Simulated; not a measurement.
# Ge4Mn4Yb2, r2SCAN: a self-consistent calculation at fixed positions

Program: an electronic-structure code (development build), plane waves with its own PAW datasets. The cell matches entry 1521173 of the Crystallography Open Database, at 1.001 times its volume per atom.

## Input

Lengths are in Å, energies in eV and positions fractional. Keys for the starting density, mixing and convergence are left out.

```yaml
crystal:
  lattice:
    - [-2.02222412, 2.02222412, 5.47208885]
    - [4.04444824, -4.04444824, 10.9441777]
    - [2.02222412, 2.02222412, -5.47208885]
  atoms:
    - { symbol: Ge, position: [0.3863, 0.19315, 0.0] }
    - { symbol: Ge, position: [0.3863, 0.69315, 0.0] }
    - { symbol: Ge, position: [0.6137, 0.30685, 0.0] }
    - { symbol: Ge, position: [0.6137, 0.80685, 0.0] }
    - { symbol: Mn, position: [0.75, 0.125, 0.5] }
    - { symbol: Mn, position: [0.75, 0.625, 0.5] }
    - { symbol: Mn, position: [0.25, 0.375, 0.5] }
    - { symbol: Mn, position: [0.25, 0.875, 0.5] }
    - { symbol: Yb, position: [0.0, 0.0, 0.0] }
    - { symbol: Yb, position: [0.0, 0.5, 0.0] }
kpoints:
  mp_grid: { grid: [5, 3, 6], shift: [0.5, 0.0, 0.5] }
magnetization:
  spin_polarized: true
scf:
  occupations: { method: fermi_dirac }
hamiltonian:
  pseudopotentials: { kind: paw }
  xc: r2scan
basis:
  ecutwfc: 500
```

## Result

- Free energy: -60444.8953 eV per cell, -6044.4895 eV per atom (its zero depends on the PAW datasets)
- Energy extrapolated to zero smearing: -60444.7562 eV per cell
- Valence electrons: 164
- k-points at the start of the run: 45 (the crystal's symmetry wasn't imposed)
- Spin: collinear
- Total spin moment of the cell: about 0.0 μB

Electrons near each atom are the smooth valence density's integral over a sphere (radii in Å: Ge 1.40, Mn 1.40, Yb 1.40). The spheres may overlap, only waves up to 11 Å⁻¹ are summed, and the values aren't ionic charges. The spin moments are the program's own, from other spheres that don't overlap.

| Atom | Electrons | Spin moment, μB |
|---|---|---|
| Ge 1 | 13.33 | 0.00 |
| Ge 2 | 13.33 | 0.00 |
| Ge 3 | 13.33 | 0.00 |
| Ge 4 | 13.33 | 0.00 |
| Mn 5 | 14.40 | 3.54 |
| Mn 6 | 14.40 | 3.54 |
| Mn 7 | 14.40 | -3.54 |
| Mn 8 | 14.40 | -3.54 |
| Yb 9 | 22.09 | 0.00 |
| Yb 10 | 22.09 | 0.00 |

Long-wave Fourier components of the smooth valence density, as its integral over the cell times exp(-iG·r), in electrons:

| h k l | d, Å | Re | Im |
|---|---|---|---|
| 1 2 -1 | 5.472 | -4.13 | 0.00 |
| 0 2 0 | 3.794 | 3.98 | 0.00 |
| 0 2 -1 | 3.794 | 3.98 | 0.00 |
| 1 0 0 | 3.794 | 3.98 | 0.00 |
| 1 0 -1 | 3.794 | 3.98 | 0.00 |
| 0 0 1 | 2.860 | 29.4 | 0.00 |
| 1 -2 0 | 2.860 | 29.4 | 0.00 |
| 2 4 -2 | 2.736 | 34.5 | 0.00 |
| 1 4 -1 | 2.709 | 50.7 | 0.00 |
| 2 2 -2 | 2.709 | 50.7 | 0.00 |
| 2 2 -1 | 2.709 | 50.7 | 0.00 |
| 1 4 -2 | 2.709 | 50.7 | 0.00 |
| 0 4 -1 | 2.535 | 71.2 | 0.00 |
| 1 2 0 | 2.535 | 71.2 | 0.00 |

This state isn't known to be the ground state.
